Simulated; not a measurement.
# Li4B4O8, a composed functional: a self-consistent calculation at fixed positions

Program: an electronic-structure code (development build), plane waves with its own PAW datasets. The cell is a known structure type with other elements put in, then strained and with its atoms displaced. It was generated, and needn't be a real material.

## Input

Lengths are in Å, energies in eV and positions fractional. Keys for the starting density, mixing and convergence are left out.

```yaml
crystal:
  lattice:
    - [4.918897, 0.052741, 0.015526]
    - [0.052741, 4.918245, -0.033299]
    - [0.019028, -0.040809, 5.956996]
  atoms:
    - { symbol: Li, position: [0.780382, 0.836539, 0.015159] }
    - { symbol: Li, position: [0.680926, 0.287485, 0.246212] }
    - { symbol: Li, position: [0.164268, 0.175167, 0.494123] }
    - { symbol: Li, position: [0.305968, 0.691163, 0.763302] }
    - { symbol: B, position: [0.181824, 0.197878, 0.006278] }
    - { symbol: B, position: [0.341985, 0.684814, 0.264808] }
    - { symbol: B, position: [0.814664, 0.824384, 0.49031] }
    - { symbol: B, position: [0.705143, 0.314675, 0.757258] }
    - { symbol: O, position: [0.330176, 0.297474, 0.766186] }
    - { symbol: O, position: [0.164947, 0.833014, 0.020005] }
    - { symbol: O, position: [0.62957, 0.746771, 0.283485] }
    - { symbol: O, position: [0.777153, 0.183971, 0.530843] }
    - { symbol: O, position: [0.827422, 0.188701, 0.975779] }
    - { symbol: O, position: [0.735532, 0.6764, 0.754523] }
    - { symbol: O, position: [0.132603, 0.806934, 0.432071] }
    - { symbol: O, position: [0.282308, 0.355858, 0.222442] }
kpoints:
  mp_grid: { grid: [4, 4, 3], shift: [0.0, 0.0, 0.0] }
magnetization:
  spin_polarized: false
scf:
  occupations: { method: gaussian, width: 0.0403 }
  lower_state_search: "off"
hamiltonian:
  pseudopotentials: { kind: paw }
  xc: { exchange: rpbe, correlation: pbe }
basis:
  ecutwfc: 420
```

## Result

- Free energy: -6013.8650 eV per cell, -375.8666 eV per atom (its zero depends on the PAW datasets)
- Energy extrapolated to zero smearing: -6013.8650 eV per cell
- Valence electrons: 72
- k-points at the start of the run: 26
- Spin: not polarised

Electrons near each atom are the smooth valence density's integral over a sphere (radii in Å: Li 1.40, B 1.15, O 0.95). The spheres may overlap, only waves up to 11 Å⁻¹ are summed, and the values aren't ionic charges.

| Atom | Electrons |
|---|---|
| Li 1 | 4.93 |
| Li 2 | 3.91 |
| Li 3 | 4.04 |
| Li 4 | 3.66 |
| B 5 | 3.02 |
| B 6 | 3.72 |
| B 7 | 3.11 |
| B 8 | 3.31 |
| O 9 | 5.68 |
| O 10 | 5.66 |
| O 11 | 5.89 |
| O 12 | 5.80 |
| O 13 | 5.80 |
| O 14 | 5.65 |
| O 15 | 5.84 |
| O 16 | 5.78 |

Long-wave Fourier components of the smooth valence density, as the integral over the cell of the density times exp(-iG·r), in electrons:

| h k l | d, Å | Re | Im |
|---|---|---|---|
| 0 0 1 | 5.957 | 1.32 | -1.34 |
| 1 0 0 | 4.918 | 1.85 | 1.10 |
| 0 1 0 | 4.917 | 2.24 | 0.33 |
| 0 1 -1 | 3.818 | -4.37 | 0.18 |
| 1 0 1 | 3.805 | -3.79 | -1.46 |
| 1 0 -1 | 3.780 | 4.93 | -2.83 |
| 0 1 1 | 3.767 | 4.23 | -2.61 |
| 1 1 0 | 3.515 | 7.17 | 3.68 |
| 1 -1 0 | 3.440 | 7.10 | 1.82 |
| 1 1 -1 | 3.034 | -0.11 | 1.36 |
| 1 1 1 | 3.021 | 0.63 | -1.56 |
| 1 -1 1 | 2.998 | 4.33 | 1.64 |
| 0 0 2 | 2.978 | -1.42 | 3.74 |
| 1 -1 -1 | 2.961 | -2.68 | -0.01 |

This state isn't known to be the ground state.
